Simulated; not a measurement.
# F6MnRb2Na, a composed functional: a self-consistent calculation at fixed positions

Program: an electronic-structure code (development build), plane waves with its own PAW datasets. The cell is a slab in vacuum. It was generated, and needn't be a real material.

## Input

Lengths are in Å, energies in eV and positions fractional. Keys for the starting density, mixing and convergence are left out.

```yaml
crystal:
  lattice:
    - [5.962413, 0.0, 0.0]
    - [3.205038, -4.984621, 0.0]
    - [0.0, 0.0, 16.108197]
  atoms:
    - { symbol: F, position: [0.646508, 0.125066, 0.104293] }
    - { symbol: F, position: [0.908079, 0.515725, 0.276188] }
    - { symbol: Mn, position: [0.948335, 0.979587, 0.029103], spin: 4.5 }
    - { symbol: Rb, position: [0.935284, 0.992161, 0.265057] }
    - { symbol: Rb, position: [0.619607, 0.650801, 0.110769] }
    - { symbol: F, position: [0.115939, 0.12721, 0.101725] }
    - { symbol: F, position: [0.09077, 0.692101, 0.104063] }
    - { symbol: F, position: [0.464311, 0.50764, 0.27258] }
    - { symbol: F, position: [0.443853, 0.96057, 0.272092] }
    - { symbol: Na, position: [0.279167, 0.326765, 0.18269] }
kpoints:
  mp_grid: { grid: [4, 4, 1], shift: [0.5, 0.5, 0.0] }
magnetization:
  spin_polarized: true
scf:
  occupations: { method: fermi_dirac }
hamiltonian:
  pseudopotentials: { kind: paw }
  xc: { exchange: r2scan, correlation: pbe }
basis:
  ecutwfc: 500
```

## Result

- Free energy: -16810.2109 eV per cell, -1681.0211 eV per atom (its zero depends on the PAW datasets)
- Energy extrapolated to zero smearing: -16810.1553 eV per cell
- Valence electrons: 84
- k-points at the start of the run: 8
- Spin: collinear
- Total spin moment of the cell: about 4.0 μB

Electrons near each atom are the smooth valence density's integral over a sphere (radii in Å: F 0.96, Mn 1.40, Rb 1.40, Na 1.40). The spheres may overlap, only waves up to 11 Å⁻¹ are summed, and the values aren't ionic charges. The spin moments are the program's own, from other spheres that don't overlap.

| Atom | Electrons | Spin moment, μB |
|---|---|---|
| F 1 | 6.76 | 0.06 |
| F 2 | 6.56 | -0.41 |
| Mn 3 | 14.32 | 3.81 |
| Rb 4 | 7.47 | 0.00 |
| Rb 5 | 7.47 | 0.00 |
| F 6 | 6.74 | 0.05 |
| F 7 | 6.78 | 0.07 |
| F 8 | 6.58 | -0.35 |
| F 9 | 6.56 | -0.41 |
| Na 10 | 8.39 | 0.00 |

Long-wave Fourier components of the smooth valence density, as the integral over the cell of the density times exp(-iG·r), in electrons:

| h k l | d, Å | Re | Im |
|---|---|---|---|
| 0 0 1 | 16.108 | 37.2 | -58.6 |
| 0 0 2 | 8.054 | -13.3 | -31.4 |
| 0 0 3 | 5.369 | 3.24 | -4.54 |
| 1 1 0 | 5.217 | 8.06 | 7.55 |
| 1 0 0 | 5.015 | 11.1 | 0.46 |
| 0 1 0 | 4.985 | 11.7 | -0.40 |
| 1 1 1 | 4.963 | 12.7 | 9.46 |
| 1 1 -1 | 4.963 | 7.65 | 6.68 |
| 1 0 1 | 4.788 | 10.3 | 1.03 |
| 1 0 -1 | 4.788 | 15.6 | 2.16 |
| 0 1 1 | 4.762 | 12.1 | -0.78 |
| 0 1 -1 | 4.762 | 15.5 | 0.10 |
| 1 1 2 | 4.379 | 20.3 | 3.15 |
| 1 1 -2 | 4.379 | 6.84 | 6.43 |

This state isn't known to be the ground state.
